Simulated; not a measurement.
# SrTiCl3, HSE06: a self-consistent calculation at fixed positions

Program: an electronic-structure code (development build), plane waves with its own PAW datasets. The cell is a known structure type with other elements put in, at an estimated volume. It was generated, and needn't be a real material.

## Input

Lengths are in Å, energies in eV and positions fractional. Keys for the starting density, mixing and convergence are left out.

```yaml
crystal:
  lattice:
    - [4.76151243, 0.0, 0.0]
    - [0.0, 4.76151243, 0.0]
    - [0.0, 0.0, 4.76151243]
  atoms:
    - { symbol: Sr, position: [0.5, 0.5, 0.5] }
    - { symbol: Ti, position: [0.0, 0.0, 0.0], spin: 1.0 }
    - { symbol: Cl, position: [0.5, 0.0, 0.0] }
    - { symbol: Cl, position: [0.0, 0.5, 0.0] }
    - { symbol: Cl, position: [0.0, 0.0, 0.5] }
kpoints:
  mp_grid: { grid: [4, 4, 4], shift: [0, 0, 0] }
magnetization:
  spin_polarized: true
scf:
  occupations: { method: fermi_dirac }
hamiltonian:
  pseudopotentials: { kind: paw }
  xc: hse06
basis:
  ecutwfc: 420
```

## Result

- Free energy: -9293.7449 eV per cell, -1858.7490 eV per atom (its zero depends on the PAW datasets)
- Energy extrapolated to zero smearing: -9293.7276 eV per cell
- Valence electrons: 43
- k-points at the start of the run: 10
- Spin: collinear
- Total spin moment of the cell: about 2.9 μB

Electrons near each atom are the smooth valence density's integral over a sphere (radii in Å: Sr 1.40, Ti 1.40, Cl 1.28). The spheres may overlap, only waves up to 11 Å⁻¹ are summed, and the values aren't ionic charges. The spin moments are the program's own, from other spheres that don't overlap.

| Atom | Electrons | Spin moment, μB |
|---|---|---|
| Sr 1 | 7.89 | 0.07 |
| Ti 2 | 11.42 | 1.72 |
| Cl 3 | 6.39 | 0.04 |
| Cl 4 | 6.39 | 0.04 |
| Cl 5 | 6.39 | 0.04 |

Long-wave Fourier components of the smooth valence density, as its integral over the cell times exp(-iG·r), in electrons:

| h k l | d, Å | Re | Im |
|---|---|---|---|
| 0 0 1 | 4.761 | 8.30 | 0.00 |
| 0 1 0 | 4.761 | 8.30 | 0.00 |
| 1 0 0 | 4.761 | 8.30 | 0.00 |
| 0 1 1 | 3.367 | 9.17 | 0.00 |
| 0 1 -1 | 3.367 | 9.17 | 0.00 |
| 1 0 1 | 3.367 | 9.17 | 0.00 |
| 1 0 -1 | 3.367 | 9.17 | 0.00 |
| 1 1 0 | 3.367 | 9.17 | 0.00 |
| 1 -1 0 | 3.367 | 9.17 | 0.00 |
| 1 1 1 | 2.749 | -6.41 | 0.00 |
| 1 1 -1 | 2.749 | -6.41 | 0.00 |
| 1 -1 1 | 2.749 | -6.41 | 0.00 |
| 1 -1 -1 | 2.749 | -6.41 | 0.00 |
| 0 0 2 | 2.381 | 16.3 | 0.00 |

This state isn't known to be the ground state.
